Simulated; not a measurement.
# Br6Sc2, r2SCAN: a self-consistent calculation at fixed positions

Program: an electronic-structure code (development build), plane waves with its own PAW datasets. The cell is a known structure type with other elements put in, at an estimated volume. It was generated, and needn't be a real material.

## Input

Lengths are in Å, energies in eV and positions fractional. Keys for the starting density, mixing and convergence are left out.

```yaml
crystal:
  lattice:
    - [3.312951, 5.738192, 0.0]
    - [-3.312951, 5.738192, 0.0]
    - [0.0, -3.825461, 6.151242]
  atoms:
    - { symbol: Br, position: [0.082, 0.4153, 0.246] }
    - { symbol: Br, position: [0.7487, 0.082, 0.246] }
    - { symbol: Br, position: [0.4153, 0.7487, 0.246] }
    - { symbol: Br, position: [0.918, 0.5847, 0.754] }
    - { symbol: Br, position: [0.2513, 0.918, 0.754] }
    - { symbol: Br, position: [0.5847, 0.2513, 0.754] }
    - { symbol: Sc, position: [0.3333, 0.3333, 0.9999] }
    - { symbol: Sc, position: [0.6667, 0.6667, 0.0001] }
kpoints:
  mp_grid: { grid: [4, 4, 3], shift: [0.5, 0.5, 0.5] }
magnetization:
  spin_polarized: false
scf:
  occupations: { method: fermi_dirac }
  lower_state_search: "off"
hamiltonian:
  pseudopotentials: { kind: paw }
  xc: r2scan
basis:
  ecutwfc: 500
```

## Result

- Free energy: -21053.9352 eV per cell, -2631.7419 eV per atom (its zero depends on the PAW datasets)
- Energy extrapolated to zero smearing: -21053.9352 eV per cell
- Valence electrons: 64
- k-points at the start of the run: 24
- Spin: not polarised

Electrons near each atom are the smooth valence density's integral over a sphere (radii in Å: Br 1.40, Sc 1.40). The spheres may overlap, only waves up to 11 Å⁻¹ are summed, and the values aren't ionic charges.

| Atom | Electrons |
|---|---|
| Br 1 | 6.13 |
| Br 2 | 6.13 |
| Br 3 | 6.13 |
| Br 4 | 6.13 |
| Br 5 | 6.13 |
| Br 6 | 6.13 |
| Sc 7 | 9.39 |
| Sc 8 | 9.39 |

Long-wave Fourier components of the smooth valence density, as its integral over the cell times exp(-iG·r), in electrons:

| h k l | d, Å | Re | Im |
|---|---|---|---|
| 0 0 1 | 6.151 | 19.2 | 0.00 |
| 0 1 0 | 5.479 | -8.74 | 0.00 |
| 1 1 -1 | 5.479 | -8.74 | 0.00 |
| 1 0 0 | 5.479 | -8.74 | 0.00 |
| 0 1 -1 | 4.873 | -8.31 | 0.00 |
| 1 1 0 | 4.873 | -8.31 | 0.00 |
| 1 0 -1 | 4.873 | -8.31 | 0.00 |
| 0 1 1 | 3.595 | -6.98 | 0.00 |
| 1 1 -2 | 3.595 | -6.98 | 0.00 |
| 1 0 1 | 3.595 | -6.98 | 0.00 |
| 1 2 -1 | 3.313 | 3.20 | 0.00 |
| 1 -1 0 | 3.313 | 3.20 | 0.00 |
| 2 1 -1 | 3.313 | 3.20 | 0.00 |
| 0 1 -2 | 3.104 | -6.31 | 0.00 |

This state isn't known to be the ground state.
